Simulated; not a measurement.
# S6B2BaAg5, LDA: a self-consistent calculation at fixed positions

Program: an electronic-structure code (development build), plane waves with its own PAW datasets. The cell is a stack of two films. It was generated, and needn't be a real material.

## Input

Lengths are in Å, energies in eV and positions fractional. Keys for the starting density, mixing and convergence are left out.

```yaml
crystal:
  lattice:
    - [5.576428, 0.015253, 0.018468]
    - [-2.801421, -4.915282, -0.034368]
    - [0.03604, 0.056635, 10.896746]
  atoms:
    - { symbol: S, position: [0.344674, 0.246445, 0.403234] }
    - { symbol: S, position: [0.68592, 0.297996, 0.138936] }
    - { symbol: S, position: [0.693789, 0.945165, 0.379394] }
    - { symbol: S, position: [0.328412, 0.5947, 0.140803] }
    - { symbol: S, position: [0.021887, 0.624865, 0.387535] }
    - { symbol: S, position: [0.994951, 0.918176, 0.130981] }
    - { symbol: B, position: [0.016959, 0.295448, 0.403738] }
    - { symbol: B, position: [0.647496, 0.563035, 0.126303] }
    - { symbol: Ba, position: [0.438736, 0.279229, 0.847414] }
    - { symbol: Ag, position: [0.121523, 0.602202, 0.859678] }
    - { symbol: Ag, position: [0.764799, 0.960662, 0.842451] }
    - { symbol: Ag, position: [0.454416, 0.786908, 0.653833] }
    - { symbol: Ag, position: [0.949934, 0.749396, 0.632315] }
    - { symbol: Ag, position: [0.998524, 0.330688, 0.638933] }
kpoints:
  mp_grid: { grid: [4, 4, 2], shift: [0.5, 0.0, 0.0] }
magnetization:
  spin_polarized: false
scf:
  occupations: { method: cold, width: 0.0852 }
  lower_state_search: "off"
hamiltonian:
  pseudopotentials: { kind: paw }
  xc: lda
basis:
  ecutwfc: 420
```

## Result

- Free energy: -48583.2416 eV per cell, -3470.2315 eV per atom (its zero depends on the PAW datasets)
- Energy extrapolated to zero smearing: -48583.2409 eV per cell
- Valence electrons: 147
- k-points at the start of the run: 16
- Spin: not polarised

Electrons near each atom are the smooth valence density's integral over a sphere (radii in Å: S 1.32, B 1.15, Ba 1.40, Ag 1.40). The spheres may overlap, only waves up to 11 Å⁻¹ are summed, and the values aren't ionic charges.

| Atom | Electrons |
|---|---|
| S 1 | 5.05 |
| S 2 | 5.46 |
| S 3 | 5.11 |
| S 4 | 5.14 |
| S 5 | 5.17 |
| S 6 | 5.06 |
| B 7 | 2.95 |
| B 8 | 3.40 |
| Ba 9 | 7.37 |
| Ag 10 | 18.00 |
| Ag 11 | 18.05 |
| Ag 12 | 18.12 |
| Ag 13 | 18.04 |
| Ag 14 | 18.12 |

Long-wave Fourier components of the smooth valence density, as its integral over the cell times exp(-iG·r), in electrons:

| h k l | d, Å | Re | Im |
|---|---|---|---|
| 0 0 1 | 10.896 | -9.97 | 52.3 |
| 0 0 2 | 5.448 | -21.1 | -10.8 |
| 0 1 0 | 4.907 | -5.18 | 24.5 |
| 1 -1 0 | 4.860 | -16.6 | 24.1 |
| 1 0 0 | 4.837 | 24.9 | 4.78 |
| 0 1 -1 | 4.492 | 19.8 | -4.01 |
| 0 1 1 | 4.457 | -18.5 | -2.01 |
| 1 -1 1 | 4.456 | -18.0 | -16.4 |
| 1 0 1 | 4.422 | -10.1 | 16.8 |
| 1 -1 -1 | 4.420 | 22.7 | 12.7 |
| 1 0 -1 | 4.420 | -7.30 | -13.7 |
| 0 1 -2 | 3.665 | -12.6 | -14.2 |
| 1 -1 2 | 3.646 | 1.55 | -10.0 |
| 0 0 3 | 3.632 | 1.82 | 12.1 |

This state isn't known to be the ground state.
